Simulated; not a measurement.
# Au4Sn4, PBE with spin-orbit coupling: a self-consistent calculation at fixed positions

Program: an electronic-structure code (development build), plane waves with its own PAW datasets. The cell is strained, with displaced atoms. It was generated, and needn't be a real material.

## Input

Lengths are in Å, energies in eV and positions fractional. Keys for the starting density, mixing and convergence are left out.

```yaml
crystal:
  lattice:
    - [6.389281, 3.830657, 0.061115]
    - [-2.131918, 3.834395, -0.076645]
    - [0.088, -0.062262, 5.355626]
  atoms:
    - { symbol: Au, position: [0.000482, 0.992614, 0.995642] }
    - { symbol: Au, position: [0.501329, 0.489803, 0.983658] }
    - { symbol: Au, position: [0.994411, 0.014439, 0.493396] }
    - { symbol: Au, position: [0.501318, 0.51313, 0.507838] }
    - { symbol: Sn, position: [0.178143, 0.502425, 0.255777] }
    - { symbol: Sn, position: [0.6674, 0.987558, 0.258803] }
    - { symbol: Sn, position: [0.333831, 0.997259, 0.758579] }
    - { symbol: Sn, position: [0.834906, 0.498582, 0.746448] }
kpoints:
  mp_grid: { grid: [3, 4, 4], shift: [0.0, 0.5, 0.5] }
magnetization:
  noncollinear: true
  spin_orbit: true
scf:
  occupations: { method: fermi_dirac }
hamiltonian:
  pseudopotentials: { kind: paw_fr }
  xc: pbe
basis:
  ecutwfc: 420
```

## Result

- Free energy: -76853.5690 eV per cell, -9606.6961 eV per atom (its zero depends on the PAW datasets)
- Energy extrapolated to zero smearing: -76853.5198 eV per cell
- Valence electrons: 132
- k-points at the start of the run: 24
- Spin: spinor wavefunctions, with every site's spin moment under 0.01 μB

Electrons near each atom are the smooth valence density's integral over a sphere (radii in Å: Au 1.40, Sn 1.40). The spheres may overlap, only waves up to 11 Å⁻¹ are summed, and the values aren't ionic charges.

| Atom | Electrons |
|---|---|
| Au 1 | 18.00 |
| Au 2 | 18.05 |
| Au 3 | 18.03 |
| Au 4 | 18.07 |
| Sn 5 | 12.23 |
| Sn 6 | 12.24 |
| Sn 7 | 12.27 |
| Sn 8 | 12.27 |

Long-wave Fourier components of the smooth valence density, as its integral over the cell times exp(-iG·r), in electrons:

| h k l | d, Å | Re | Im |
|---|---|---|---|
| 1 0 0 | 7.445 | -0.68 | 0.41 |
| 0 0 1 | 5.353 | -0.74 | 2.23 |
| 0 1 0 | 4.383 | -0.02 | 0.68 |
| 1 0 1 | 4.382 | -0.51 | -3.21 |
| 1 0 -1 | 4.310 | 0.10 | 0.37 |
| 1 1 0 | 3.833 | 36.5 | -0.71 |
| 1 -1 0 | 3.723 | 36.4 | 1.89 |
| 2 0 0 | 3.722 | 34.7 | 1.37 |
| 0 1 -1 | 3.453 | -0.13 | 1.98 |
| 0 1 1 | 3.332 | 1.30 | -2.23 |
| 1 1 -1 | 3.150 | -29.0 | 0.46 |
| 1 -1 1 | 3.115 | 29.7 | -4.46 |
| 1 1 1 | 3.083 | 29.0 | 3.67 |
| 2 0 1 | 3.081 | -27.8 | 2.82 |

This state isn't known to be the ground state.
